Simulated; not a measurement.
# Na2O2Hg, PBE: a self-consistent calculation at fixed positions

Program: an electronic-structure code (development build), plane waves with its own PAW datasets. The cell matches entry 1537427 of the Crystallography Open Database, at 0.993 times its volume per atom.

## Input

Lengths are in Å, energies in eV and positions fractional. Keys for the starting density, mixing and convergence are left out.

```yaml
crystal:
  lattice:
    - [0.0, 3.412249, 0.0]
    - [3.412249, 0.0, 0.0]
    - [1.706124, 1.706124, -6.644906]
  atoms:
    - { symbol: Na, position: [0.325, 0.325, 0.35] }
    - { symbol: Na, position: [0.675, 0.675, 0.65] }
    - { symbol: O, position: [0.147, 0.147, 0.706] }
    - { symbol: O, position: [0.853, 0.853, 0.294] }
    - { symbol: Hg, position: [0.0, 0.0, 0.0] }
kpoints:
  mp_grid: { grid: [5, 5, 3], shift: [0.5, 0.5, 0.0] }
magnetization:
  spin_polarized: false
scf:
  occupations: { method: fermi_dirac }
  lower_state_search: "off"
hamiltonian:
  pseudopotentials: { kind: paw }
  xc: pbe
basis:
  ecutwfc: 420
```

## Result

- Free energy: -17921.5694 eV per cell, -3584.3139 eV per atom (its zero depends on the PAW datasets)
- Energy extrapolated to zero smearing: -17921.5694 eV per cell
- Valence electrons: 50
- k-points at the start of the run: 24
- Spin: not polarised

Electrons near each atom are the smooth valence density's integral over a sphere (radii in Å: Na 1.40, O 0.95, Hg 1.40). The spheres may overlap, only waves up to 11 Å⁻¹ are summed, and the values aren't ionic charges.

| Atom | Electrons |
|---|---|
| Na 1 | 8.39 |
| Na 2 | 8.39 |
| O 3 | 5.63 |
| O 4 | 5.63 |
| Hg 5 | 18.93 |

Long-wave Fourier components of the smooth valence density, as its integral over the cell times exp(-iG·r), in electrons:

| h k l | d, Å | Re | Im |
|---|---|---|---|
| 0 0 1 | 6.645 | 4.96 | 0.00 |
| 0 0 2 | 3.322 | 0.82 | 0.00 |
| 0 1 0 | 3.305 | 12.9 | 0.00 |
| 1 0 0 | 3.305 | 12.9 | 0.00 |
| 0 1 1 | 3.305 | 12.9 | 0.00 |
| 1 0 1 | 3.305 | 12.9 | 0.00 |
| 0 1 2 | 2.703 | 16.1 | 0.00 |
| 0 1 -1 | 2.703 | 16.1 | 0.00 |
| 1 0 2 | 2.703 | 16.1 | 0.00 |
| 1 0 -1 | 2.703 | 16.1 | 0.00 |
| 1 -1 0 | 2.413 | 29.4 | 0.00 |
| 1 1 1 | 2.413 | 29.4 | 0.00 |
| 1 1 0 | 2.268 | 0.50 | 0.00 |
| 1 -1 1 | 2.268 | 0.50 | 0.00 |

This state isn't known to be the ground state.
